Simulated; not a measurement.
# Yb4Ge4Ir2, r2SCAN +U: a self-consistent calculation at fixed positions

Program: an electronic-structure code (development build), plane waves with its own PAW datasets. The cell is strained, with displaced atoms. It was generated, and needn't be a real material.

## Input

Lengths are in Å, energies in eV and positions fractional. Keys for the starting density, mixing and convergence are left out.

```yaml
crystal:
  lattice:
    - [-0.044101, 4.263583, -0.026945]
    - [5.234324, -2.185359, -0.003032]
    - [-0.607559, 2.195658, -9.237892]
  atoms:
    - { symbol: Yb, position: [0.231562, 0.291166, 0.878591] }
    - { symbol: Yb, position: [0.822698, 0.743451, 0.121533] }
    - { symbol: Ge, position: [0.381434, 0.275678, 0.535404] }
    - { symbol: Ge, position: [0.633779, 0.715143, 0.428452] }
    - { symbol: Ge, position: [0.476214, 0.82958, 0.876703] }
    - { symbol: Ge, position: [0.554945, 0.146452, 0.118239] }
    - { symbol: Ir, position: [0.30959, 0.889196, 0.349717] }
    - { symbol: Ir, position: [0.723887, 0.115505, 0.656615] }
    - { symbol: Yb, position: [0.981572, 0.644916, 0.668781] }
    - { symbol: Yb, position: [0.987617, 0.296783, 0.33179] }
kpoints:
  mp_grid: { grid: [5, 4, 2], shift: [0.0, 0.5, 0.0] }
magnetization:
  spin_polarized: false
scf:
  occupations: { method: fermi_dirac }
hamiltonian:
  pseudopotentials: { kind: paw }
  xc: r2scan
  hubbard:
    projectors: all-electron-ortho-atomic
    sites: [{ species: Yb, l: f, u_eff: 2.02 }]
basis:
  ecutwfc: 500
```

## Result

- Free energy: -96339.0644 eV per cell, -9633.9064 eV per atom (its zero depends on the PAW datasets)
- Energy extrapolated to zero smearing: -96338.8871 eV per cell
- Valence electrons: 186
- k-points at the start of the run: 20
- Spin: not polarised

Electrons near each atom are the smooth valence density's integral over a sphere (radii in Å: Yb 1.40, Ge 1.40, Ir 1.40). The spheres may overlap, only waves up to 11 Å⁻¹ are summed, and the values aren't ionic charges.

| Atom | Electrons |
|---|---|
| Yb 1 | 22.12 |
| Yb 2 | 22.10 |
| Ge 3 | 13.30 |
| Ge 4 | 13.39 |
| Ge 5 | 13.10 |
| Ge 6 | 13.11 |
| Ir 7 | 16.24 |
| Ir 8 | 16.06 |
| Yb 9 | 22.16 |
| Yb 10 | 22.19 |

Eigenvalues of the Hubbard occupation matrices (for one spin):

- Yb 1 4f: 0.96 0.98 0.98 0.98 0.99 0.99 0.99
- Yb 2 4f: 0.96 0.97 0.98 0.98 0.99 0.99 0.99
- Yb 9 4f: 0.97 0.97 0.98 0.98 0.98 0.99 0.99
- Yb 10 4f: 0.96 0.97 0.98 0.98 0.98 0.99 0.99

Long-wave Fourier components of the smooth valence density, as its integral over the cell times exp(-iG·r), in electrons:

| h k l | d, Å | Re | Im |
|---|---|---|---|
| 0 0 1 | 9.226 | -13.3 | -2.15 |
| 0 1 0 | 5.202 | 5.32 | -2.28 |
| 0 1 -1 | 4.652 | 1.14 | 12.4 |
| 0 0 2 | 4.613 | -9.42 | 4.64 |
| 0 1 1 | 4.419 | 11.4 | -5.20 |
| 1 -1 1 | 3.911 | 16.3 | -1.22 |
| 1 -1 0 | 3.856 | -0.74 | 2.58 |
| 1 0 0 | 3.841 | 4.51 | 5.37 |
| 1 0 1 | 3.823 | 5.40 | -3.07 |
| 0 1 -2 | 3.559 | -18.0 | -0.52 |
| 1 -1 2 | 3.391 | -22.8 | 3.22 |
| 0 1 2 | 3.353 | 17.2 | -2.21 |
| 1 0 -1 | 3.321 | -20.7 | -0.09 |
| 1 0 2 | 3.288 | 21.4 | -14.5 |

This state isn't known to be the ground state.
